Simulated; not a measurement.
# ThGe, a composed functional: a self-consistent calculation at fixed positions

Program: an electronic-structure code (development build), plane waves with its own PAW datasets. The cell matches entry 1539175 of the Crystallography Open Database, at 0.975 times its volume per atom.

## Input

Lengths are in Å, energies in eV and positions fractional. Keys for the starting density, mixing and convergence are left out.

```yaml
crystal:
  lattice:
    - [0.0, 2.991123, 2.991123]
    - [2.991123, 0.0, 2.991123]
    - [2.991123, 2.991123, 0.0]
  atoms:
    - { symbol: Th, position: [0.5, 0.5, 0.5] }
    - { symbol: Ge, position: [0.0, 0.0, 0.0] }
kpoints:
  mp_grid: { grid: [5, 5, 5], shift: [0.0, 0.0, 0.0] }
magnetization:
  spin_polarized: false
scf:
  occupations: { method: gaussian, width: 0.0526 }
  lower_state_search: "off"
hamiltonian:
  pseudopotentials: { kind: paw }
  xc: { exchange: rpw86, correlation: vwn5 }
basis:
  ecutwfc: 420
```

## Result

- Free energy: -17801.4251 eV per cell, -8900.7125 eV per atom (its zero depends on the PAW datasets)
- Energy extrapolated to zero smearing: -17801.4226 eV per cell
- Valence electrons: 26
- k-points at the start of the run: 10
- Spin: not polarised

Electrons near each atom are the smooth valence density's integral over a sphere (radii in Å: Th 1.40, Ge 1.40). The spheres may overlap, only waves up to 11 Å⁻¹ are summed, and the values aren't ionic charges.

| Atom | Electrons |
|---|---|
| Th 1 | 8.55 |
| Ge 2 | 13.39 |

Long-wave Fourier components of the smooth valence density, as its integral over the cell times exp(-iG·r), in electrons:

| h k l | d, Å | Re | Im |
|---|---|---|---|
| 1 1 1 | 3.454 | 5.68 | 0.00 |
| 0 0 1 | 3.454 | 5.68 | 0.00 |
| 0 1 0 | 3.454 | 5.68 | 0.00 |
| 1 0 0 | 3.454 | 5.68 | 0.00 |
| 0 1 1 | 2.991 | 13.6 | 0.00 |
| 1 0 1 | 2.991 | 13.6 | 0.00 |
| 1 1 0 | 2.991 | 13.6 | 0.00 |
| 1 1 2 | 2.115 | 8.96 | 0.00 |
| 1 2 1 | 2.115 | 8.96 | 0.00 |
| 1 -1 0 | 2.115 | 8.96 | 0.00 |
| 2 1 1 | 2.115 | 8.96 | 0.00 |
| 0 1 -1 | 2.115 | 8.96 | 0.00 |
| 1 0 -1 | 2.115 | 8.96 | 0.00 |
| 1 2 0 | 1.804 | 6.07 | 0.00 |

This state isn't known to be the ground state.
